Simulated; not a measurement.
# Ca2Ti2Si2O10, PBE +U: a self-consistent calculation at fixed positions

Program: an electronic-structure code (development build), plane waves with its own PAW datasets. The cell is a slab in vacuum. It was generated, and needn't be a real material.

## Input

Lengths are in Å, energies in eV and positions fractional. Keys for the starting density, mixing and convergence are left out.

```yaml
crystal:
  lattice:
    - [6.537581, 0.0, 0.0]
    - [-0.798325, -7.720141, 0.0]
    - [0.0, 0.0, 20.02343491]
  atoms:
    - { symbol: Ca, position: [0.519175, 0.031337, 0.54518141] }
    - { symbol: Ca, position: [0.276309, 0.467349, 0.57549741] }
    - { symbol: Ti, position: [0.895422, 0.749585, 0.56075081], spin: 1.0 }
    - { symbol: Ti, position: [0.660649, 0.395175, 0.47400832], spin: 1.0 }
    - { symbol: Si, position: [0.300179, 0.679048, 0.45005391] }
    - { symbol: Si, position: [0.036633, 0.109546, 0.49165655] }
    - { symbol: O, position: [0.782648, 0.610965, 0.49471183] }
    - { symbol: O, position: [0.53291, 0.178923, 0.45368514] }
    - { symbol: O, position: [0.384945, 0.495835, 0.46550409] }
    - { symbol: O, position: [0.172773, 0.719101, 0.52199019] }
    - { symbol: O, position: [0.928966, 0.293029, 0.47769245] }
    - { symbol: O, position: [0.148794, 0.064693, 0.42450259] }
    - { symbol: O, position: [0.459705, 0.837192, 0.43395472] }
    - { symbol: O, position: [0.603011, 0.353147, 0.57019035] }
    - { symbol: O, position: [0.86509, 0.949731, 0.50978167] }
    - { symbol: O, position: [0.190704, 0.137373, 0.55543619] }
kpoints:
  mp_grid: { grid: [3, 3, 1], shift: [0.5, 0.0, 0.0] }
magnetization:
  spin_polarized: true
scf:
  occupations: { method: fermi_dirac, width: 0.0134 }
hamiltonian:
  pseudopotentials: { kind: paw }
  xc: pbe
  hubbard:
    sites: [{ species: Ti, l: d, u_eff: 6.27 }]
    projectors: all-electron-ortho-atomic
efield:
  axis: 3
  dipole_correction: true
  amplitude: -0.161
basis:
  ecutwfc: 420
```

## Result

- Free energy: -15576.1068 eV per cell, -973.5067 eV per atom (its zero depends on the PAW datasets)
- Energy extrapolated to zero smearing: -15576.1047 eV per cell
- Valence electrons: 112
- k-points at the start of the run: 5
- Spin: collinear
- Total spin moment of the cell: about 0.0 μB

Electrons near each atom are the smooth valence density's integral over a sphere (radii in Å: Ca 1.40, Ti 1.40, Si 1.40, O 0.95). The spheres may overlap, only waves up to 11 Å⁻¹ are summed, and the values aren't ionic charges. The spin moments are the program's own, from other spheres that don't overlap.

| Atom | Electrons | Spin moment, μB |
|---|---|---|
| Ca 1 | 8.52 | 0.00 |
| Ca 2 | 8.46 | 0.01 |
| Ti 3 | 11.41 | 0.63 |
| Ti 4 | 11.76 | 0.03 |
| Si 5 | 6.07 | 0.00 |
| Si 6 | 7.26 | 0.00 |
| O 7 | 5.79 | -0.07 |
| O 8 | 5.58 | -0.31 |
| O 9 | 5.84 | -0.01 |
| O 10 | 5.78 | -0.01 |
| O 11 | 5.76 | -0.10 |
| O 12 | 5.58 | -0.52 |
| O 13 | 5.69 | -0.03 |
| O 14 | 5.57 | -0.06 |
| O 15 | 5.86 | -0.04 |
| O 16 | 5.77 | -0.02 |

Long-wave Fourier components of the smooth valence density, as the integral over the cell of the density times exp(-iG·r), in electrons:

| h k l | d, Å | Re | Im |
|---|---|---|---|
| 0 0 1 | 20.023 | -105 | 4.70 |
| 0 0 2 | 10.012 | 87.4 | -7.87 |
| 0 1 0 | 7.720 | -3.28 | -5.10 |
| 0 1 1 | 7.203 | 1.81 | 1.93 |
| 0 1 -1 | 7.203 | 4.73 | 7.64 |
| 0 0 3 | 6.675 | -62.4 | 8.70 |
| 1 0 0 | 6.503 | -7.03 | 1.27 |
| 1 0 1 | 6.185 | 6.01 | 0.58 |
| 1 0 -1 | 6.185 | 6.54 | -5.26 |
| 0 1 2 | 6.114 | -0.21 | 0.25 |
| 0 1 -2 | 6.114 | -6.35 | -7.97 |
| 1 0 2 | 5.454 | -3.98 | -0.40 |
| 1 0 -2 | 5.454 | -4.35 | 10.8 |
| 1 -1 0 | 5.247 | 6.09 | -14.7 |

This state isn't known to be the ground state.
